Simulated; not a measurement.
# O2SeS2, a composed functional: a self-consistent calculation at fixed positions

Program: an electronic-structure code (development build), plane waves with its own PAW datasets. The cell is a known structure type with other elements put in, at an estimated volume. It was generated, and needn't be a real material.

## Input

Lengths are in Å, energies in eV and positions fractional. Keys for the starting density, mixing and convergence are left out.

```yaml
crystal:
  lattice:
    - [3.631763, 0.0, 0.0]
    - [-1.815882, 3.145204, 0.0]
    - [0.0, 0.0, 6.410303]
  atoms:
    - { symbol: O, position: [0.3333, 0.6667, 0.62] }
    - { symbol: O, position: [0.6667, 0.3333, 0.38] }
    - { symbol: Se, position: [0.0, 0.0, 0.0] }
    - { symbol: S, position: [0.3333, 0.6667, 0.29] }
    - { symbol: S, position: [0.6667, 0.3333, 0.71] }
kpoints:
  mp_grid: { grid: [6, 6, 3], shift: [0.0, 0.0, 0.5] }
magnetization:
  spin_polarized: false
scf:
  occupations: { method: cold, width: 0.2072 }
  lower_state_search: "off"
hamiltonian:
  pseudopotentials: { kind: paw }
  xc: { exchange: r2scan, correlation: pbesol }
basis:
  ecutwfc: 500
```

## Result

- Free energy: -8430.7031 eV per cell, -1686.1406 eV per atom (its zero depends on the PAW datasets)
- Energy extrapolated to zero smearing: -8430.7053 eV per cell
- Valence electrons: 40
- k-points at the start of the run: 34
- Spin: not polarised

Electrons near each atom are the smooth valence density's integral over a sphere (radii in Å: O 0.95, Se 1.40, S 1.32). The spheres may overlap, only waves up to 11 Å⁻¹ are summed, and the values aren't ionic charges.

| Atom | Electrons |
|---|---|
| O 1 | 5.48 |
| O 2 | 5.48 |
| Se 3 | 14.78 |
| S 4 | 4.94 |
| S 5 | 4.94 |

Long-wave Fourier components of the smooth valence density, as its integral over the cell times exp(-iG·r), in electrons:

| h k l | d, Å | Re | Im |
|---|---|---|---|
| 0 0 1 | 6.410 | 3.93 | 0.00 |
| 0 0 2 | 3.205 | 7.03 | 0.00 |
| 0 1 0 | 3.145 | 4.04 | 0.00 |
| 1 0 0 | 3.145 | 4.04 | 0.00 |
| 1 -1 0 | 3.145 | 4.04 | 0.00 |
| 0 1 1 | 2.824 | 12.6 | 0.00 |
| 0 1 -1 | 2.824 | 15.3 | 0.00 |
| 1 0 1 | 2.824 | 15.3 | 0.00 |
| 1 0 -1 | 2.824 | 12.6 | 0.00 |
| 1 -1 1 | 2.824 | 12.6 | 0.00 |
| 1 -1 -1 | 2.824 | 15.3 | 0.00 |
| 0 1 2 | 2.245 | 14.5 | 0.00 |
| 0 1 -2 | 2.245 | 4.53 | 0.00 |
| 1 0 2 | 2.245 | 4.53 | 0.00 |

This state isn't known to be the ground state.
